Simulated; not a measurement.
# Pd4Sb4Se4, PBE: a self-consistent calculation at fixed positions

Program: an electronic-structure code (development build), plane waves with its own PAW datasets. The cell matches entry 9012264 of the Crystallography Open Database, at 0.991 times its volume per atom.

## Input

Lengths are in Å, energies in eV and positions fractional. Keys for the starting density, mixing and convergence are left out.

```yaml
crystal:
  lattice:
    - [6.304751, 0.0, 0.0]
    - [0.0, 6.304751, 0.0]
    - [0.0, 0.0, 6.304751]
  atoms:
    - { symbol: Pd, position: [0.99618, 0.99618, 0.99618] }
    - { symbol: Pd, position: [0.50382, 0.00382, 0.49618] }
    - { symbol: Pd, position: [0.49618, 0.50382, 0.00382] }
    - { symbol: Pd, position: [0.00382, 0.49618, 0.50382] }
    - { symbol: Sb, position: [0.62342, 0.62342, 0.62342] }
    - { symbol: Sb, position: [0.87658, 0.37658, 0.12342] }
    - { symbol: Sb, position: [0.12342, 0.87658, 0.37658] }
    - { symbol: Sb, position: [0.37658, 0.12342, 0.87658] }
    - { symbol: Se, position: [0.38203, 0.38203, 0.38203] }
    - { symbol: Se, position: [0.11797, 0.61797, 0.88203] }
    - { symbol: Se, position: [0.88203, 0.11797, 0.61797] }
    - { symbol: Se, position: [0.61797, 0.88203, 0.11797] }
kpoints:
  mp_grid: { grid: [3, 3, 3], shift: [0.0, 0.0, 0.0] }
magnetization:
  spin_polarized: false
scf:
  occupations: { method: fermi_dirac }
  lower_state_search: "off"
hamiltonian:
  pseudopotentials: { kind: paw }
  xc: pbe
basis:
  ecutwfc: 420
```

## Result

- Free energy: -75710.2968 eV per cell, -6309.1914 eV per atom (its zero depends on the PAW datasets)
- Energy extrapolated to zero smearing: -75710.1996 eV per cell
- Valence electrons: 196
- k-points at the start of the run: 4
- Spin: not polarised

Electrons near each atom are the smooth valence density's integral over a sphere (radii in Å: Pd 1.40, Sb 1.40, Se 1.40). The spheres may overlap, only waves up to 11 Å⁻¹ are summed, and the values aren't ionic charges.

| Atom | Electrons |
|---|---|
| Pd 1 | 17.45 |
| Pd 2 | 17.45 |
| Pd 3 | 17.45 |
| Pd 4 | 17.45 |
| Sb 5 | 13.12 |
| Sb 6 | 13.12 |
| Sb 7 | 13.12 |
| Sb 8 | 13.12 |
| Se 9 | 15.04 |
| Se 10 | 15.04 |
| Se 11 | 15.04 |
| Se 12 | 15.04 |

Long-wave Fourier components of the smooth valence density, as its integral over the cell times exp(-iG·r), in electrons:

| h k l | d, Å | Re | Im |
|---|---|---|---|
| 0 1 1 | 4.458 | 0.00 | 4.80 |
| 0 1 -1 | 4.458 | 0.00 | 4.80 |
| 1 0 1 | 4.458 | 0.00 | 4.80 |
| 1 0 -1 | 4.458 | 0.00 | -4.80 |
| 1 1 0 | 4.458 | 0.00 | 4.80 |
| 1 -1 0 | 4.458 | 0.00 | 4.80 |
| 1 1 1 | 3.640 | 18.8 | 0.95 |
| 1 1 -1 | 3.640 | 18.8 | -0.95 |
| 1 -1 1 | 3.640 | 18.8 | -0.95 |
| 1 -1 -1 | 3.640 | 18.8 | 0.95 |
| 0 0 2 | 3.152 | 53.0 | 0.00 |
| 0 2 0 | 3.152 | 53.0 | 0.00 |
| 2 0 0 | 3.152 | 53.0 | 0.00 |
| 0 1 2 | 2.820 | 0.00 | -4.77 |

This state isn't known to be the ground state.
